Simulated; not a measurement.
# Ag2Se4Al2, BLYP: a self-consistent calculation at fixed positions

Program: an electronic-structure code (development build), plane waves with its own PAW datasets. The cell is strained, with displaced atoms. It was generated, and needn't be a real material.

## Input

Lengths are in Å, energies in eV and positions fractional. Keys for the starting density, mixing and convergence are left out.

```yaml
crystal:
  lattice:
    - [-0.095009, 6.011374, 0.037246]
    - [5.805094, -0.095009, -0.019683]
    - [2.872805, 2.924569, -5.14279]
  atoms:
    - { symbol: Ag, position: [0.002333, 0.002612, 0.968562] }
    - { symbol: Ag, position: [0.726445, 0.228475, 0.535344] }
    - { symbol: Se, position: [0.369075, 0.395467, 0.757374] }
    - { symbol: Se, position: [0.593011, 0.112017, 0.284849] }
    - { symbol: Se, position: [0.846361, 0.833584, 0.766969] }
    - { symbol: Se, position: [0.152231, 0.645748, 0.206694] }
    - { symbol: Al, position: [0.528018, 0.542081, 0.993635] }
    - { symbol: Al, position: [0.277515, 0.751626, 0.531425] }
kpoints:
  mp_grid: { grid: [4, 4, 4], shift: [0.0, 0.0, 0.0] }
magnetization:
  spin_polarized: false
scf:
  occupations: { method: tetrahedron }
  lower_state_search: "off"
hamiltonian:
  pseudopotentials: { kind: paw }
  xc: blyp
basis:
  ecutwfc: 420
```

## Result

- Free energy: -38215.6052 eV per cell, -4776.9507 eV per atom (its zero depends on the PAW datasets)
- Valence electrons: 108
- k-points at the start of the run: 36
- Spin: not polarised

Electrons near each atom are the smooth valence density's integral over a sphere (radii in Å: Ag 1.40, Se 1.40, Al 1.40). The spheres may overlap, only waves up to 11 Å⁻¹ are summed, and the values aren't ionic charges.

| Atom | Electrons |
|---|---|
| Ag 1 | 18.26 |
| Ag 2 | 18.24 |
| Se 3 | 15.36 |
| Se 4 | 15.35 |
| Se 5 | 15.58 |
| Se 6 | 15.20 |
| Al 7 | 2.76 |
| Al 8 | 2.39 |

Long-wave Fourier components of the smooth valence density, as the integral over the cell of the density times exp(-iG·r), in electrons:

| h k l | d, Å | Re | Im |
|---|---|---|---|
| 1 0 0 | 5.219 | 6.90 | 12.2 |
| 1 0 1 | 5.162 | 14.2 | -13.6 |
| 0 0 1 | 5.151 | 2.95 | 7.84 |
| 0 1 1 | 5.070 | 9.58 | 17.5 |
| 0 1 0 | 5.042 | 15.0 | -8.81 |
| 1 -1 0 | 4.243 | -0.11 | 0.30 |
| 1 1 1 | 4.109 | 0.65 | -0.46 |
| 1 -1 -1 | 3.297 | 30.7 | -44.3 |
| 1 -1 1 | 3.253 | 26.7 | 45.2 |
| 1 1 0 | 3.218 | 23.4 | 46.4 |
| 1 1 2 | 3.206 | 28.0 | -42.6 |
| 2 0 1 | 3.004 | -17.4 | -1.67 |
| 1 0 -1 | 2.998 | 24.3 | -18.6 |
| 1 0 2 | 2.966 | 10.5 | 11.3 |

This state isn't known to be the ground state.
